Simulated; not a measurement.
# Br12Pd4, PBE: a self-consistent calculation at fixed positions

Program: an electronic-structure code (development build), plane waves with its own PAW datasets. The cell is a known structure type with other elements put in, at an estimated volume. It was generated, and needn't be a real material.

## Input

Lengths are in Å, energies in eV and positions fractional. Keys for the starting density, mixing and convergence are left out.

```yaml
crystal:
  lattice:
    - [-3.653971, 5.157619, 0.0]
    - [3.653971, 0.0, 10.94614]
    - [3.653971, 5.157619, 0.0]
  atoms:
    - { symbol: Br, position: [0.2784, 0.0746, 0.4476] }
    - { symbol: Br, position: [0.7962, 0.0746, 0.9778] }
    - { symbol: Br, position: [0.9778, 0.4254, 0.7962] }
    - { symbol: Br, position: [0.4476, 0.4254, 0.2784] }
    - { symbol: Br, position: [0.7216, 0.9254, 0.5524] }
    - { symbol: Br, position: [0.2038, 0.9254, 0.0222] }
    - { symbol: Br, position: [0.0222, 0.5746, 0.2038] }
    - { symbol: Br, position: [0.5524, 0.5746, 0.7216] }
    - { symbol: Pd, position: [0.04164, 0.08328, 0.20836] }
    - { symbol: Pd, position: [0.20836, 0.41672, 0.04164] }
    - { symbol: Pd, position: [0.95836, 0.91672, 0.79164] }
    - { symbol: Pd, position: [0.79164, 0.58328, 0.95836] }
    - { symbol: Br, position: [0.3445, 0.25, 0.9055] }
    - { symbol: Br, position: [0.9055, 0.25, 0.3445] }
    - { symbol: Br, position: [0.6555, 0.75, 0.0945] }
    - { symbol: Br, position: [0.0945, 0.75, 0.6555] }
kpoints:
  mp_grid: { grid: [3, 2, 3], shift: [0.0, 0.5, 0.0] }
magnetization:
  spin_polarized: false
scf:
  occupations: { method: cold, width: 0.1216 }
  lower_state_search: "off"
hamiltonian:
  pseudopotentials: { kind: paw }
  xc: pbe
basis:
  ecutwfc: 420
```

## Result

- Free energy: -61292.1041 eV per cell, -3830.7565 eV per atom (its zero depends on the PAW datasets)
- Energy extrapolated to zero smearing: -61292.0996 eV per cell
- Valence electrons: 156
- k-points at the start of the run: 6
- Spin: not polarised

Electrons near each atom are the smooth valence density's integral over a sphere (radii in Å: Br 1.40, Pd 1.40). The spheres may overlap, only waves up to 11 Å⁻¹ are summed, and the values aren't ionic charges.

| Atom | Electrons |
|---|---|
| Br 1 | 6.08 |
| Br 2 | 6.08 |
| Br 3 | 6.08 |
| Br 4 | 6.08 |
| Br 5 | 6.08 |
| Br 6 | 6.08 |
| Br 7 | 6.08 |
| Br 8 | 6.08 |
| Pd 9 | 17.48 |
| Pd 10 | 17.48 |
| Pd 11 | 17.48 |
| Pd 12 | 17.48 |
| Br 13 | 6.14 |
| Br 14 | 6.14 |
| Br 15 | 6.14 |
| Br 16 | 6.14 |

Long-wave Fourier components of the smooth valence density, as its integral over the cell times exp(-iG·r), in electrons:

| h k l | d, Å | Re | Im |
|---|---|---|---|
| 0 0 1 | 5.753 | 43.1 | 0.00 |
| 0 1 1 | 5.753 | -43.1 | 0.00 |
| 1 0 0 | 5.753 | 43.1 | 0.00 |
| 1 -1 0 | 5.753 | 43.1 | 0.00 |
| 0 2 0 | 5.473 | 34.8 | 0.00 |
| 1 1 1 | 4.666 | -31.3 | 0.00 |
| 1 -1 1 | 4.666 | 31.3 | 0.00 |
| 0 1 -1 | 4.617 | 2.85 | 0.00 |
| 0 2 1 | 4.617 | -2.85 | 0.00 |
| 1 1 0 | 4.617 | -2.85 | 0.00 |
| 1 -2 0 | 4.617 | -2.85 | 0.00 |
| 0 2 -1 | 3.529 | 31.1 | 0.00 |
| 1 2 0 | 3.529 | 31.1 | 0.00 |
| 1 -3 0 | 3.529 | 31.1 | 0.00 |

This state isn't known to be the ground state.
